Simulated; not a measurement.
# Ca2Mo2O8, r2SCAN: a self-consistent calculation at fixed positions

Program: an electronic-structure code (development build), plane waves with its own PAW datasets. The cell matches entry 8100225 of the Crystallography Open Database, at 1.000 times its volume per atom.

## Input

Lengths are in Å, energies in eV and positions fractional. Keys for the starting density, mixing and convergence are left out.

```yaml
crystal:
  lattice:
    - [-2.55976, 5.38415, 2.55384]
    - [2.47444, -5.38415, 2.55384]
    - [2.55976, 5.38415, -2.55384]
  atoms:
    - { symbol: Ca, position: [0.6117, 0.25, 0.8617] }
    - { symbol: Ca, position: [0.3883, 0.75, 0.1383] }
    - { symbol: Mo, position: [0.1216, 0.25, 0.3716] }
    - { symbol: Mo, position: [0.8784, 0.75, 0.6284] }
    - { symbol: O, position: [0.1755, 0.118, 0.8695] }
    - { symbol: O, position: [0.7515, 0.382, 0.5575] }
    - { symbol: O, position: [0.8245, 0.882, 0.1305] }
    - { symbol: O, position: [0.2485, 0.618, 0.4425] }
    - { symbol: O, position: [0.0418, 0.324, 0.7178] }
    - { symbol: O, position: [0.3938, 0.176, 0.2178] }
    - { symbol: O, position: [0.9582, 0.676, 0.2822] }
    - { symbol: O, position: [0.6062, 0.824, 0.7822] }
kpoints:
  mp_grid: { grid: [4, 5, 4], shift: [0.0, 0.0, 0.0] }
magnetization:
  spin_polarized: false
scf:
  occupations: { method: methfessel_paxton, width: 0.0236 }
  lower_state_search: "off"
hamiltonian:
  pseudopotentials: { kind: paw }
  xc: r2scan
basis:
  ecutwfc: 500
```

## Result

- Free energy: -18135.3887 eV per cell, -1511.2824 eV per atom (its zero depends on the PAW datasets)
- Energy extrapolated to zero smearing: -18135.3887 eV per cell
- Valence electrons: 96
- k-points at the start of the run: 42
- Spin: not polarised

Electrons near each atom are the smooth valence density's integral over a sphere (radii in Å: Ca 1.40, Mo 1.40, O 0.95). The spheres may overlap, only waves up to 11 Å⁻¹ are summed, and the values aren't ionic charges.

| Atom | Electrons |
|---|---|
| Ca 1 | 8.62 |
| Ca 2 | 8.62 |
| Mo 3 | 15.08 |
| Mo 4 | 15.08 |
| O 5 | 6.05 |
| O 6 | 6.05 |
| O 7 | 6.05 |
| O 8 | 6.05 |
| O 9 | 5.74 |
| O 10 | 5.74 |
| O 11 | 5.74 |
| O 12 | 5.74 |

Long-wave Fourier components of the smooth valence density, as the integral over the cell of the density times exp(-iG·r), in electrons:

| h k l | d, Å | Re | Im |
|---|---|---|---|
| 1 -1 1 | 5.384 | 2.71 | 0.00 |
| 1 0 0 | 4.615 | 10.4 | 0.00 |
| 0 1 -1 | 4.615 | 10.4 | 0.00 |
| 0 0 1 | 4.560 | -7.25 | 0.00 |
| 1 -1 0 | 4.560 | 7.25 | 0.00 |
| 0 1 -2 | 3.002 | -27.2 | 0.00 |
| 2 -1 0 | 3.002 | 27.2 | 0.00 |
| 1 0 1 | 2.967 | -26.8 | 0.00 |
| 1 -2 1 | 2.967 | 26.8 | 0.00 |
| 2 -1 1 | 2.937 | -5.37 | 0.00 |
| 1 -2 2 | 2.937 | -5.37 | 0.00 |
| 1 -1 2 | 2.922 | -7.74 | 0.00 |
| 2 -2 1 | 2.922 | 7.74 | 0.00 |
| 2 -2 2 | 2.692 | -1.35 | 0.00 |

This state isn't known to be the ground state.
